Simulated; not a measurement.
# Hf2Zn4, PBE: a self-consistent calculation at fixed positions

Program: an electronic-structure code (development build), plane waves with its own PAW datasets. The cell is strained, with displaced atoms. It was generated, and needn't be a real material.

## Input

Lengths are in Å, energies in eV and positions fractional. Keys for the starting density, mixing and convergence are left out.

```yaml
crystal:
  lattice:
    - [0.00857, 3.670173, 3.783017]
    - [3.683598, -0.002122, 3.79371]
    - [3.705644, 3.702912, -0.024168]
  atoms:
    - { symbol: Hf, position: [0.007155, 0.010168, 0.998037] }
    - { symbol: Hf, position: [0.238914, 0.261746, 0.24483] }
    - { symbol: Zn, position: [0.613292, 0.612894, 0.656896] }
    - { symbol: Zn, position: [0.099297, 0.620259, 0.663689] }
    - { symbol: Zn, position: [0.62183, 0.626397, 0.117394] }
    - { symbol: Zn, position: [0.605936, 0.116192, 0.640249] }
kpoints:
  mp_grid: { grid: [4, 4, 4], shift: [0.0, 0.0, 0.5] }
magnetization:
  spin_polarized: false
scf:
  occupations: { method: fermi_dirac }
  lower_state_search: "off"
hamiltonian:
  pseudopotentials: { kind: paw }
  xc: pbe
basis:
  ecutwfc: 420
```

## Result

- Free energy: -44719.9021 eV per cell, -7453.3170 eV per atom (its zero depends on the PAW datasets)
- Energy extrapolated to zero smearing: -44719.7953 eV per cell
- Valence electrons: 100
- k-points at the start of the run: 32
- Spin: not polarised

Electrons near each atom are the smooth valence density's integral over a sphere (radii in Å: Hf 1.40, Zn 1.40). The spheres may overlap, only waves up to 11 Å⁻¹ are summed, and the values aren't ionic charges.

| Atom | Electrons |
|---|---|
| Hf 1 | 23.87 |
| Hf 2 | 23.88 |
| Zn 3 | 11.45 |
| Zn 4 | 11.47 |
| Zn 5 | 11.45 |
| Zn 6 | 11.44 |

Long-wave Fourier components of the smooth valence density, as its integral over the cell times exp(-iG·r), in electrons:

| h k l | d, Å | Re | Im |
|---|---|---|---|
| 0 0 1 | 4.332 | 12.1 | -2.90 |
| 0 1 0 | 4.297 | 5.01 | -8.48 |
| 1 1 1 | 4.295 | 7.19 | 3.92 |
| 1 0 0 | 4.281 | 7.93 | -8.12 |
| 1 1 0 | 3.800 | -2.05 | -2.31 |
| 0 1 1 | 3.690 | -3.15 | 0.08 |
| 1 0 1 | 3.687 | -0.73 | -2.61 |
| 0 1 -1 | 2.659 | 31.1 | 0.61 |
| 1 0 -1 | 2.652 | 31.8 | 0.58 |
| 1 2 1 | 2.643 | 31.4 | -4.29 |
| 2 1 1 | 2.634 | 31.1 | 0.44 |
| 1 1 2 | 2.619 | 31.2 | -1.63 |
| 1 -1 0 | 2.598 | 31.0 | 1.21 |
| 1 1 -1 | 2.289 | 24.5 | -23.7 |

This state isn't known to be the ground state.
